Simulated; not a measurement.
# O3ClBi2Dy, PBE: a self-consistent calculation at fixed positions

Program: an electronic-structure code (development build), plane waves with its own PAW datasets. The cell is a crystal's, with a point defect. It was generated, and needn't be a real material.

## Input

Lengths are in Å, energies in eV and positions fractional. Keys for the starting density, mixing and convergence are left out.

```yaml
crystal:
  lattice:
    - [3.947994, 0.011743, 0.028532]
    - [0.011743, 3.762766, -0.045973]
    - [0.065814, -0.106044, 8.210877]
  atoms:
    - { symbol: O, position: [0.509835, 0.01267, 0.836023] }
    - { symbol: O, position: [0.008759, 0.477335, 0.838286] }
    - { symbol: O, position: [0.006189, 0.488683, 0.153693] }
    - { symbol: Cl, position: [0.999217, 0.010814, 0.502688] }
    - { symbol: Bi, position: [0.493013, 0.485539, 0.709833] }
    - { symbol: Bi, position: [0.51252, 0.496061, 0.277442] }
    - { symbol: Dy, position: [0.993581, 0.000715, 0.995324] }
kpoints:
  mp_grid: { grid: [5, 5, 3], shift: [0.0, 0.5, 0.5] }
magnetization:
  spin_polarized: false
scf:
  occupations: { method: fermi_dirac }
  lower_state_search: "off"
hamiltonian:
  pseudopotentials: { kind: paw }
  xc: pbe
basis:
  ecutwfc: 420
```

## Result

- Free energy: -38180.3992 eV per cell, -5454.3427 eV per atom (its zero depends on the PAW datasets)
- Energy extrapolated to zero smearing: -38180.0528 eV per cell
- Valence electrons: 75
- k-points at the start of the run: 38
- Spin: not polarised

Electrons near each atom are the smooth valence density's integral over a sphere (radii in Å: O 0.95, Cl 1.28, Bi 1.40, Dy 1.40). The spheres may overlap, only waves up to 11 Å⁻¹ are summed, and the values aren't ionic charges.

| Atom | Electrons |
|---|---|
| O 1 | 5.75 |
| O 2 | 5.73 |
| O 3 | 5.70 |
| Cl 4 | 6.22 |
| Bi 5 | 12.86 |
| Bi 6 | 12.75 |
| Dy 7 | 18.07 |

Long-wave Fourier components of the smooth valence density, as its integral over the cell times exp(-iG·r), in electrons:

| h k l | d, Å | Re | Im |
|---|---|---|---|
| 0 0 1 | 8.208 | 15.7 | 5.54 |
| 0 0 2 | 4.104 | -5.08 | 3.65 |
| 1 0 0 | 3.948 | 4.95 | 0.82 |
| 0 1 0 | 3.762 | -4.94 | -2.95 |
| 1 0 1 | 3.579 | 17.5 | -2.89 |
| 1 0 -1 | 3.536 | 15.7 | 3.72 |
| 0 1 -1 | 3.453 | 9.51 | -4.97 |
| 0 1 1 | 3.388 | 11.8 | 4.30 |
| 1 0 2 | 2.867 | 27.2 | -2.00 |
| 1 0 -2 | 2.824 | 27.8 | 2.52 |
| 0 1 -2 | 2.809 | 29.5 | -4.70 |
| 0 1 2 | 2.739 | 29.3 | 6.57 |
| 0 0 3 | 2.736 | 4.60 | 1.85 |
| 1 1 0 | 2.732 | 16.2 | 0.89 |

This state isn't known to be the ground state.
